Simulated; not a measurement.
# Mn3ZnN, PBE: a self-consistent calculation at fixed positions

Program: an electronic-structure code (development build), plane waves with its own PAW datasets. The cell matches entry 1009051 of the Crystallography Open Database, at 1.008 times its volume per atom.

## Input

Lengths are in Å, energies in eV and positions fractional. Keys for the starting density, mixing and convergence are left out.

```yaml
crystal:
  lattice:
    - [3.9126598, 0.0, 0.0]
    - [0.0, 3.9126598, 0.0]
    - [0.0, 0.0, 3.9126598]
  atoms:
    - { symbol: Mn, position: [0.0, 0.5, 0.5], spin: 4.5, spin_axis: [1.0, 0.0, 0.0] }
    - { symbol: Mn, position: [0.5, 0.0, 0.5], spin: 4.5, spin_axis: [-0.5, 0.86602, 0.0] }
    - { symbol: Mn, position: [0.5, 0.5, 0.0], spin: 4.5, spin_axis: [-0.49999, -0.86603, 0.0] }
    - { symbol: Zn, position: [0.0, 0.0, 0.0] }
    - { symbol: "N", position: [0.5, 0.5, 0.5] }
kpoints:
  mp_grid: { grid: [5, 5, 5], shift: [0.0, 0.0, 0.0] }
magnetization:
  noncollinear: true
  spin_orbit: false
scf:
  occupations: { method: fermi_dirac }
hamiltonian:
  pseudopotentials: { kind: paw }
  xc: pbe
basis:
  ecutwfc: 420
```

## Result

- Free energy: -15400.7903 eV per cell, -3080.1581 eV per atom (its zero depends on the PAW datasets)
- Energy extrapolated to zero smearing: -15400.7452 eV per cell
- Valence electrons: 62
- k-points at the start of the run: 27
- Spin: spinor wavefunctions
- Total spin moment of the cell: about (0.0, 0.0, 0.0) μB

Electrons near each atom are the smooth valence density's integral over a sphere (radii in Å: Mn 1.40, Zn 1.40, N 1.02). The spheres may overlap, only waves up to 11 Å⁻¹ are summed, and the values aren't ionic charges. The spin moments are the program's own, under a smooth weight round each atom that overlaps its neighbours', so an atom can show some of a neighbour's spin and they needn't add up to the total.

| Atom | Electrons | Spin moment (x, y, z), μB |
|---|---|---|
| Mn 1 | 14.86 | 2.52, 0.00, 0.00 |
| Mn 2 | 14.86 | -1.26, 2.19, 0.00 |
| Mn 3 | 14.86 | -1.26, -2.19, 0.00 |
| Zn 4 | 11.43 | 0.00, 0.00, 0.00 |
| N 5 | 5.19 | 0.00, 0.00, 0.00 |

Long-wave Fourier components of the smooth valence density, as its integral over the cell times exp(-iG·r), in electrons:

| h k l | d, Å | Re | Im |
|---|---|---|---|
| 0 0 1 | 3.913 | -6.21 | 0.00 |
| 0 1 0 | 3.913 | -6.21 | 0.00 |
| 1 0 0 | 3.913 | -6.21 | 0.00 |
| 0 1 1 | 2.767 | 1.30 | 0.00 |
| 0 1 -1 | 2.767 | 1.30 | 0.00 |
| 1 0 1 | 2.767 | 1.30 | 0.00 |
| 1 0 -1 | 2.767 | 1.30 | 0.00 |
| 1 1 0 | 2.767 | 1.30 | 0.00 |
| 1 -1 0 | 2.767 | 1.30 | 0.00 |
| 1 1 1 | 2.259 | 29.6 | 0.00 |
| 1 1 -1 | 2.259 | 29.6 | 0.00 |
| 1 -1 1 | 2.259 | 29.6 | 0.00 |
| 1 -1 -1 | 2.259 | 29.6 | 0.00 |
| 0 0 2 | 1.956 | 30.2 | 0.00 |

This state isn't known to be the ground state.
